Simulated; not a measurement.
# F6FeNb, PBE: a self-consistent calculation at fixed positions

Program: an electronic-structure code (development build), plane waves with its own PAW datasets. The cell is strained, with displaced atoms. It was generated, and needn't be a real material.

## Input

Lengths are in Å, energies in eV and positions fractional. Keys for the starting density, mixing and convergence are left out.

```yaml
crystal:
  lattice:
    - [2.690715, 4.764922, -0.000554]
    - [-2.754729, 4.801881, -0.035137]
    - [0.051569, -3.206946, 4.897576]
  atoms:
    - { symbol: F, position: [0.368467, 0.167546, 0.295852] }
    - { symbol: F, position: [0.761404, 0.333884, 0.238322] }
    - { symbol: F, position: [0.173042, 0.742666, 0.267173] }
    - { symbol: F, position: [0.617852, 0.839148, 0.741041] }
    - { symbol: F, position: [0.296406, 0.64335, 0.73815] }
    - { symbol: F, position: [0.868784, 0.213074, 0.754098] }
    - { symbol: Fe, position: [0.032441, 0.957133, 0.99386] }
    - { symbol: Nb, position: [0.49463, 0.481439, 0.490194] }
kpoints:
  mp_grid: { grid: [4, 4, 4], shift: [0.5, 0.5, 0.5] }
magnetization:
  spin_polarized: false
scf:
  occupations: { method: fermi_dirac, width: 0.0831 }
  lower_state_search: "off"
hamiltonian:
  pseudopotentials: { kind: paw }
  xc: pbe
basis:
  ecutwfc: 420
```

## Result

- Free energy: -13884.2292 eV per cell, -1735.5287 eV per atom (its zero depends on the PAW datasets)
- Energy extrapolated to zero smearing: -13884.1462 eV per cell
- Valence electrons: 71
- k-points at the start of the run: 32
- Spin: not polarised

Electrons near each atom are the smooth valence density's integral over a sphere (radii in Å: F 0.96, Fe 1.40, Nb 1.40). The spheres may overlap, only waves up to 11 Å⁻¹ are summed, and the values aren't ionic charges.

| Atom | Electrons |
|---|---|
| F 1 | 6.76 |
| F 2 | 6.67 |
| F 3 | 6.71 |
| F 4 | 6.69 |
| F 5 | 6.78 |
| F 6 | 6.67 |
| Fe 7 | 15.25 |
| Nb 8 | 11.93 |

Long-wave Fourier components of the smooth valence density, as its integral over the cell times exp(-iG·r), in electrons:

| h k l | d, Å | Re | Im |
|---|---|---|---|
| 0 0 1 | 4.885 | 1.52 | 0.29 |
| 1 1 -1 | 4.557 | 2.46 | -2.09 |
| 0 1 0 | 4.508 | 4.47 | 1.97 |
| 1 0 0 | 4.489 | 1.02 | -3.94 |
| 0 1 -1 | 4.018 | 28.2 | 1.64 |
| 1 1 0 | 3.992 | 30.6 | 0.65 |
| 1 0 -1 | 3.946 | 28.5 | 0.76 |
| 1 1 -2 | 2.919 | 10.0 | 3.96 |
| 1 0 1 | 2.901 | 13.0 | -0.13 |
| 0 1 1 | 2.883 | 8.79 | 5.41 |
| 1 2 -1 | 2.768 | 2.77 | 0.81 |
| 2 1 -1 | 2.736 | 4.96 | 0.86 |
| 1 -1 0 | 2.722 | 2.89 | -1.14 |
| 0 1 -2 | 2.512 | 2.61 | 0.00 |

This state isn't known to be the ground state.
